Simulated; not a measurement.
# Ir3Zr3Si3, r2SCAN: a self-consistent calculation at fixed positions

Program: an electronic-structure code (development build), plane waves with its own PAW datasets. The cell is a known structure type with other elements put in, then strained and with its atoms displaced. It was generated, and needn't be a real material.

## Input

Lengths are in Å, energies in eV and positions fractional. Keys for the starting density, mixing and convergence are left out.

```yaml
crystal:
  lattice:
    - [6.961234, 0.002633, -0.008331]
    - [-3.478337, 6.089598, -0.024707]
    - [-0.004166, -0.016674, 3.509784]
  atoms:
    - { symbol: Ir, position: [0.993359, 0.986767, 0.456013] }
    - { symbol: Zr, position: [0.600494, 0.001662, 0.493818] }
    - { symbol: Zr, position: [0.394695, 0.409479, 0.51149] }
    - { symbol: Zr, position: [0.982261, 0.594056, 0.554134] }
    - { symbol: Si, position: [0.240265, 0.008645, 0.022629] }
    - { symbol: Si, position: [0.714008, 0.696366, 0.040486] }
    - { symbol: Si, position: [0.979108, 0.2594, 0.975477] }
    - { symbol: Ir, position: [0.360435, 0.692582, 0.003826] }
    - { symbol: Ir, position: [0.670407, 0.344827, 0.036325] }
kpoints:
  mp_grid: { grid: [3, 3, 5], shift: [0.0, 0.0, 0.5] }
magnetization:
  spin_polarized: false
scf:
  occupations: { method: cold, width: 0.0874 }
  lower_state_search: "off"
hamiltonian:
  pseudopotentials: { kind: paw }
  xc: r2scan
basis:
  ecutwfc: 500
```

## Result

- Free energy: -50356.2496 eV per cell, -5595.1388 eV per atom (its zero depends on the PAW datasets)
- Energy extrapolated to zero smearing: -50356.2488 eV per cell
- Valence electrons: 99
- k-points at the start of the run: 23
- Spin: not polarised

Electrons near each atom are the smooth valence density's integral over a sphere (radii in Å: Ir 1.40, Zr 1.40, Si 1.40). The spheres may overlap, only waves up to 11 Å⁻¹ are summed, and the values aren't ionic charges.

| Atom | Electrons |
|---|---|
| Ir 1 | 16.39 |
| Zr 2 | 10.17 |
| Zr 3 | 10.14 |
| Zr 4 | 10.17 |
| Si 5 | 3.70 |
| Si 6 | 3.89 |
| Si 7 | 3.52 |
| Ir 8 | 16.31 |
| Ir 9 | 16.46 |

Long-wave Fourier components of the smooth valence density, as its integral over the cell times exp(-iG·r), in electrons:

| h k l | d, Å | Re | Im |
|---|---|---|---|
| 0 1 0 | 6.091 | -3.63 | 2.63 |
| 1 0 0 | 6.046 | -5.29 | 3.42 |
| 1 -1 0 | 6.042 | -2.30 | -0.97 |
| 0 0 1 | 3.510 | -4.22 | -3.87 |
| 1 1 0 | 3.509 | 23.1 | 6.46 |
| 1 -2 0 | 3.506 | 22.2 | 12.3 |
| 2 -1 0 | 3.481 | 24.3 | -15.5 |
| 0 1 -1 | 3.054 | -12.6 | 4.31 |
| 0 2 0 | 3.045 | 8.56 | 3.54 |
| 1 0 -1 | 3.044 | -18.4 | -0.47 |
| 1 -1 1 | 3.038 | -16.0 | -2.97 |
| 1 -1 -1 | 3.031 | -14.1 | 2.83 |
| 0 1 1 | 3.029 | -16.3 | -3.28 |
| 1 0 1 | 3.026 | -13.9 | 0.63 |

This state isn't known to be the ground state.
